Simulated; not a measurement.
# Na4Hg2Sb2, PBE: a self-consistent calculation at fixed positions

Program: an electronic-structure code (development build), plane waves with its own PAW datasets. The cell is a known structure type with other elements put in, at an estimated volume. It was generated, and needn't be a real material.

## Input

Lengths are in Å, energies in eV and positions fractional. Keys for the starting density, mixing and convergence are left out.

```yaml
crystal:
  lattice:
    - [4.774579, 4.060859, 0.0]
    - [4.774579, -4.060859, 0.0]
    - [0.0, 0.0, -5.93277]
  atoms:
    - { symbol: Na, position: [0.6752, 0.9706, 0.75] }
    - { symbol: Na, position: [0.3248, 0.0294, 0.25] }
    - { symbol: Na, position: [0.9706, 0.6752, 0.25] }
    - { symbol: Na, position: [0.0294, 0.3248, 0.75] }
    - { symbol: Hg, position: [0.5, 0.5, 0.0] }
    - { symbol: Hg, position: [0.5, 0.5, 0.5] }
    - { symbol: Sb, position: [0.2127, 0.7873, 0.75] }
    - { symbol: Sb, position: [0.7873, 0.2127, 0.25] }
kpoints:
  mp_grid: { grid: [3, 3, 3], shift: [0.5, 0.5, 0.0] }
magnetization:
  spin_polarized: false
scf:
  occupations: { method: fermi_dirac }
  lower_state_search: "off"
hamiltonian:
  pseudopotentials: { kind: paw }
  xc: pbe
basis:
  ecutwfc: 420
```

## Result

- Free energy: -46543.5894 eV per cell, -5817.9487 eV per atom (its zero depends on the PAW datasets)
- Energy extrapolated to zero smearing: -46543.5533 eV per cell
- Valence electrons: 106
- k-points at the start of the run: 8
- Spin: not polarised

Electrons near each atom are the smooth valence density's integral over a sphere (radii in Å: Na 1.40, Hg 1.40, Sb 1.40). The spheres may overlap, only waves up to 11 Å⁻¹ are summed, and the values aren't ionic charges.

| Atom | Electrons |
|---|---|
| Na 1 | 8.21 |
| Na 2 | 8.21 |
| Na 3 | 8.21 |
| Na 4 | 8.21 |
| Hg 5 | 18.64 |
| Hg 6 | 18.64 |
| Sb 7 | 13.12 |
| Sb 8 | 13.12 |

Long-wave Fourier components of the smooth valence density, as its integral over the cell times exp(-iG·r), in electrons:

| h k l | d, Å | Re | Im |
|---|---|---|---|
| 0 1 0 | 6.187 | -20.7 | 0.00 |
| 1 0 0 | 6.187 | -20.7 | 0.00 |
| 1 1 0 | 4.775 | 38.0 | 0.00 |
| 0 1 1 | 4.282 | -11.4 | 0.00 |
| 0 1 -1 | 4.282 | 11.4 | 0.00 |
| 1 0 1 | 4.282 | 11.4 | 0.00 |
| 1 0 -1 | 4.282 | -11.4 | 0.00 |
| 1 -1 0 | 4.061 | 2.54 | 0.00 |
| 1 -1 1 | 3.351 | -17.7 | 0.00 |
| 1 -1 -1 | 3.351 | 17.7 | 0.00 |
| 0 2 0 | 3.093 | 14.0 | 0.00 |
| 2 0 0 | 3.093 | 14.0 | 0.00 |
| 0 0 2 | 2.966 | -19.3 | 0.00 |
| 1 2 0 | 2.964 | -36.2 | 0.00 |

This state isn't known to be the ground state.
